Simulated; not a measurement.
# Rh4B4Ce2, a composed functional: a self-consistent calculation at fixed positions

Program: an electronic-structure code (development build), plane waves with its own PAW datasets. The cell is a known structure type with other elements put in, then strained and with its atoms displaced. It was generated, and needn't be a real material.

## Input

Lengths are in Å, energies in eV and positions fractional. Keys for the starting density, mixing and convergence are left out.

```yaml
crystal:
  lattice:
    - [-0.02478, 4.680642, 3.035377]
    - [-0.054262, -4.619826, 2.940611]
    - [5.134605, -0.013678, -3.05789]
  atoms:
    - { symbol: Rh, position: [0.739709, 0.490789, 0.986707] }
    - { symbol: Rh, position: [0.011058, 0.756114, 0.510866] }
    - { symbol: Rh, position: [0.259642, 0.508163, 0.008685] }
    - { symbol: Rh, position: [0.985385, 0.232495, 0.487422] }
    - { symbol: B, position: [0.690929, 0.79241, 0.250012] }
    - { symbol: B, position: [0.050014, 0.44884, 0.247571] }
    - { symbol: B, position: [0.310806, 0.19735, 0.755406] }
    - { symbol: B, position: [0.945985, 0.553203, 0.754841] }
    - { symbol: Ce, position: [0.374658, 0.129249, 0.249169] }
    - { symbol: Ce, position: [0.626095, 0.877483, 0.750082] }
kpoints:
  mp_grid: { grid: [4, 4, 4], shift: [0.0, 0.0, 0.0] }
magnetization:
  spin_polarized: false
scf:
  occupations: { method: tetrahedron }
  lower_state_search: "off"
hamiltonian:
  pseudopotentials: { kind: paw }
  xc: { exchange: slater, correlation: pbe }
basis:
  ecutwfc: 420
```

## Result

- Free energy: -38167.3330 eV per cell, -3816.7333 eV per atom (its zero depends on the PAW datasets)
- Valence electrons: 104
- k-points at the start of the run: 36
- Spin: not polarised

Electrons near each atom are the smooth valence density's integral over a sphere (radii in Å: Rh 1.40, B 1.15, Ce 1.40). The spheres may overlap, only waves up to 11 Å⁻¹ are summed, and the values aren't ionic charges.

| Atom | Electrons |
|---|---|
| Rh 1 | 16.90 |
| Rh 2 | 16.86 |
| Rh 3 | 16.86 |
| Rh 4 | 16.80 |
| B 5 | 3.23 |
| B 6 | 3.03 |
| B 7 | 3.21 |
| B 8 | 3.05 |
| Ce 9 | 9.32 |
| Ce 10 | 9.32 |

Long-wave Fourier components of the smooth valence density, as its integral over the cell times exp(-iG·r), in electrons:

| h k l | d, Å | Re | Im |
|---|---|---|---|
| 0 0 1 | 5.094 | 0.22 | 0.26 |
| 1 -1 0 | 4.649 | 0.14 | -0.18 |
| 1 0 -1 | 4.577 | -19.0 | -0.23 |
| 0 1 -1 | 4.521 | -19.3 | -0.14 |
| 1 0 0 | 4.507 | 17.3 | 0.39 |
| 0 1 0 | 4.428 | -17.3 | -0.18 |
| 1 -1 1 | 3.446 | -3.35 | -0.35 |
| 1 -1 -1 | 3.422 | 3.96 | 0.25 |
| 1 1 -1 | 2.987 | -0.63 | -0.06 |
| 1 0 -2 | 2.847 | 26.2 | -0.12 |
| 0 1 -2 | 2.840 | -25.9 | 0.59 |
| 1 0 1 | 2.797 | -26.6 | -0.43 |
| 0 1 1 | 2.772 | -26.7 | -0.34 |
| 2 -1 -1 | 2.682 | 11.5 | -0.40 |

This state isn't known to be the ground state.
